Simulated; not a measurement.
# Ba2FeMoO6, BLYP: a self-consistent calculation at fixed positions

Program: an electronic-structure code (development build), plane waves with its own PAW datasets. The cell matches entry 1533033 of the Crystallography Open Database, at 1.017 times its volume per atom.

## Input

Lengths are in Å, energies in eV and positions fractional. Keys for the starting density, mixing and convergence are left out.

```yaml
crystal:
  lattice:
    - [0.0, 4.057785, 4.057785]
    - [4.057785, 0.0, 4.057785]
    - [4.057785, 4.057785, 0.0]
  atoms:
    - { symbol: Ba, position: [0.25, 0.25, 0.25] }
    - { symbol: Ba, position: [0.75, 0.75, 0.75] }
    - { symbol: Fe, position: [0.5, 0.5, 0.5] }
    - { symbol: Mo, position: [0.0, 0.0, 0.0] }
    - { symbol: O, position: [0.7568, 0.2432, 0.2432] }
    - { symbol: O, position: [0.2432, 0.7568, 0.2432] }
    - { symbol: O, position: [0.2432, 0.7568, 0.7568] }
    - { symbol: O, position: [0.7568, 0.2432, 0.7568] }
    - { symbol: O, position: [0.2432, 0.2432, 0.7568] }
    - { symbol: O, position: [0.7568, 0.7568, 0.2432] }
kpoints:
  mp_grid: { grid: [4, 4, 4], shift: [0.0, 0.0, 0.0] }
magnetization:
  spin_polarized: false
scf:
  occupations: { method: methfessel_paxton, width: 0.0112 }
  lower_state_search: "off"
hamiltonian:
  pseudopotentials: { kind: paw }
  xc: blyp
basis:
  ecutwfc: 420
```

## Result

- Free energy: -24818.2431 eV per cell, -2481.8243 eV per atom (its zero depends on the PAW datasets)
- Energy extrapolated to zero smearing: -24818.2431 eV per cell
- Valence electrons: 86
- k-points at the start of the run: 8
- Spin: not polarised

Electrons near each atom are the smooth valence density's integral over a sphere (radii in Å: Ba 1.40, Fe 1.40, Mo 1.40, O 0.95). The spheres may overlap, only waves up to 11 Å⁻¹ are summed, and the values aren't ionic charges.

| Atom | Electrons |
|---|---|
| Ba 1 | 7.42 |
| Ba 2 | 7.42 |
| Fe 3 | 15.72 |
| Mo 4 | 13.32 |
| O 5 | 5.70 |
| O 6 | 5.70 |
| O 7 | 5.70 |
| O 8 | 5.70 |
| O 9 | 5.70 |
| O 10 | 5.70 |

Long-wave Fourier components of the smooth valence density, as its integral over the cell times exp(-iG·r), in electrons:

| h k l | d, Å | Re | Im |
|---|---|---|---|
| 0 0 1 | 4.686 | -1.80 | 0.00 |
| 0 1 0 | 4.686 | -1.80 | 0.00 |
| 1 0 0 | 4.686 | -1.80 | 0.00 |
| 1 1 1 | 4.686 | -1.80 | 0.00 |
| 0 1 1 | 4.058 | 22.3 | 0.00 |
| 1 0 1 | 4.058 | 22.3 | 0.00 |
| 1 1 0 | 4.058 | 22.3 | 0.00 |
| 0 1 -1 | 2.869 | 15.8 | 0.00 |
| 1 0 -1 | 2.869 | 15.8 | 0.00 |
| 1 1 2 | 2.869 | 15.8 | 0.00 |
| 1 2 1 | 2.869 | 15.8 | 0.00 |
| 1 -1 0 | 2.869 | 15.8 | 0.00 |
| 2 1 1 | 2.869 | 15.8 | 0.00 |
| 0 1 2 | 2.447 | -4.40 | 0.00 |

This state isn't known to be the ground state.
